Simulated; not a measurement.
# Cs2Gd2Zn2Se6, PBE: a self-consistent calculation at fixed positions

Program: an electronic-structure code (development build), plane waves with its own PAW datasets. The cell matches entry 4320317 of the Crystallography Open Database, at 1.038 times its volume per atom.

## Input

Lengths are in Å, energies in eV and positions fractional. Keys for the starting density, mixing and convergence are left out.

```yaml
crystal:
  lattice:
    - [4.220063, 0.0, 0.0]
    - [2.110031, -7.980195, 0.0]
    - [0.0, 0.0, -11.145343]
  atoms:
    - { symbol: Cs, position: [0.74062, 0.51876, 0.75] }
    - { symbol: Cs, position: [0.25938, 0.48124, 0.25] }
    - { symbol: Gd, position: [0.0, 0.0, 0.0] }
    - { symbol: Gd, position: [0.0, 0.0, 0.5] }
    - { symbol: Zn, position: [0.4595, 0.081, 0.75] }
    - { symbol: Zn, position: [0.5405, 0.919, 0.25] }
    - { symbol: Se, position: [0.38022, 0.23956, 0.93982] }
    - { symbol: Se, position: [0.61978, 0.76044, 0.43982] }
    - { symbol: Se, position: [0.61978, 0.76044, 0.06018] }
    - { symbol: Se, position: [0.38022, 0.23956, 0.56018] }
    - { symbol: Se, position: [0.05448, 0.89104, 0.75] }
    - { symbol: Se, position: [0.94552, 0.10896, 0.25] }
kpoints:
  mp_grid: { grid: [5, 3, 2], shift: [0.0, 0.0, 0.5] }
magnetization:
  spin_polarized: false
scf:
  occupations: { method: fermi_dirac }
  lower_state_search: "off"
hamiltonian:
  pseudopotentials: { kind: paw }
  xc: pbe
basis:
  ecutwfc: 420
```

## Result

- Free energy: -69460.9500 eV per cell, -5788.4125 eV per atom (its zero depends on the PAW datasets)
- Energy extrapolated to zero smearing: -69460.0909 eV per cell
- Valence electrons: 174
- k-points at the start of the run: 8
- Spin: not polarised

Electrons near each atom are the smooth valence density's integral over a sphere (radii in Å: Cs 1.40, Gd 1.40, Zn 1.40, Se 1.40). The spheres may overlap, only waves up to 11 Å⁻¹ are summed, and the values aren't ionic charges.

| Atom | Electrons |
|---|---|
| Cs 1 | 6.69 |
| Cs 2 | 6.69 |
| Gd 3 | 15.76 |
| Gd 4 | 15.76 |
| Zn 5 | 11.28 |
| Zn 6 | 11.28 |
| Se 7 | 15.06 |
| Se 8 | 15.06 |
| Se 9 | 15.06 |
| Se 10 | 15.06 |
| Se 11 | 15.10 |
| Se 12 | 15.10 |

Long-wave Fourier components of the smooth valence density, as its integral over the cell times exp(-iG·r), in electrons:

| h k l | d, Å | Re | Im |
|---|---|---|---|
| 0 1 0 | 7.980 | 64.7 | 0.00 |
| 0 1 1 | 6.489 | 12.1 | 0.00 |
| 0 1 -1 | 6.489 | -12.1 | 0.00 |
| 0 0 2 | 5.573 | 9.15 | 0.00 |
| 0 1 2 | 4.569 | 2.38 | 0.00 |
| 0 1 -2 | 4.569 | 2.38 | 0.00 |
| 1 0 0 | 4.080 | -6.68 | 0.00 |
| 1 1 0 | 4.080 | -6.68 | 0.00 |
| 0 2 0 | 3.990 | -0.87 | 0.00 |
| 1 0 1 | 3.831 | 16.9 | 0.00 |
| 1 0 -1 | 3.831 | -16.9 | 0.00 |
| 1 1 1 | 3.831 | -16.9 | 0.00 |
| 1 1 -1 | 3.831 | 16.9 | 0.00 |
| 0 2 1 | 3.757 | -4.02 | 0.00 |

This state isn't known to be the ground state.
